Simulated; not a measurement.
# HSiGaCa, LDA: a self-consistent calculation at fixed positions

Program: an electronic-structure code (development build), plane waves with its own PAW datasets. The cell is a slab in vacuum. It was generated, and needn't be a real material.

## Input

Lengths are in Å, energies in eV and positions fractional. Keys for the starting density, mixing and convergence are left out.

```yaml
crystal:
  lattice:
    - [4.225985, 0.0, 0.0]
    - [2.2295, -3.653924, 0.0]
    - [0.0, 0.0, 20.03727848]
  atoms:
    - { symbol: H, position: [0.341083, 0.327917, 0.42420931] }
    - { symbol: Si, position: [0.655955, 0.667239, 0.55861415] }
    - { symbol: Ga, position: [0.347515, 0.319916, 0.57579069] }
    - { symbol: Ca, position: [0.023113, 0.008902, 0.4466304] }
kpoints:
  mp_grid: { grid: [5, 5, 1], shift: [0.5, 0.5, 0.0] }
magnetization:
  spin_polarized: false
scf:
  occupations: { method: fermi_dirac }
  lower_state_search: "off"
hamiltonian:
  pseudopotentials: { kind: paw }
  xc: lda
efield:
  axis: 3
  dipole_correction: true
basis:
  ecutwfc: 420
```

## Result

- Free energy: -6103.6979 eV per cell, -1525.9245 eV per atom (its zero depends on the PAW datasets)
- Energy extrapolated to zero smearing: -6103.6922 eV per cell
- Valence electrons: 28
- k-points at the start of the run: 13
- Spin: not polarised

Electrons near each atom are the smooth valence density's integral over a sphere (radii in Å: H 0.66, Si 1.40, Ga 1.40, Ca 1.40). The spheres may overlap, only waves up to 11 Å⁻¹ are summed, and the values aren't ionic charges.

| Atom | Electrons |
|---|---|
| H 1 | 0.58 |
| Si 2 | 3.24 |
| Ga 3 | 12.03 |
| Ca 4 | 8.33 |

Long-wave Fourier components of the smooth valence density, as its integral over the cell times exp(-iG·r), in electrons:

| h k l | d, Å | Re | Im |
|---|---|---|---|
| 0 0 1 | 20.037 | -25.2 | 3.67 |
| 0 0 2 | 10.019 | 17.8 | -6.06 |
| 0 0 3 | 6.679 | -7.90 | 6.41 |
| 0 0 4 | 5.009 | -1.82 | -4.70 |
| 0 0 5 | 4.008 | 9.29 | 1.60 |
| 1 1 0 | 3.708 | 0.10 | 6.59 |
| 0 1 0 | 3.654 | 0.85 | -8.65 |
| 1 1 1 | 3.647 | -3.83 | -10.0 |
| 1 1 -1 | 3.647 | 3.01 | -1.37 |
| 1 0 0 | 3.607 | -0.86 | -8.36 |
| 0 1 1 | 3.595 | 1.99 | 3.55 |
| 0 1 -1 | 3.595 | -4.13 | 11.7 |
| 1 0 1 | 3.550 | 2.97 | 2.72 |
| 1 0 -1 | 3.550 | -2.08 | 12.1 |

This state isn't known to be the ground state.
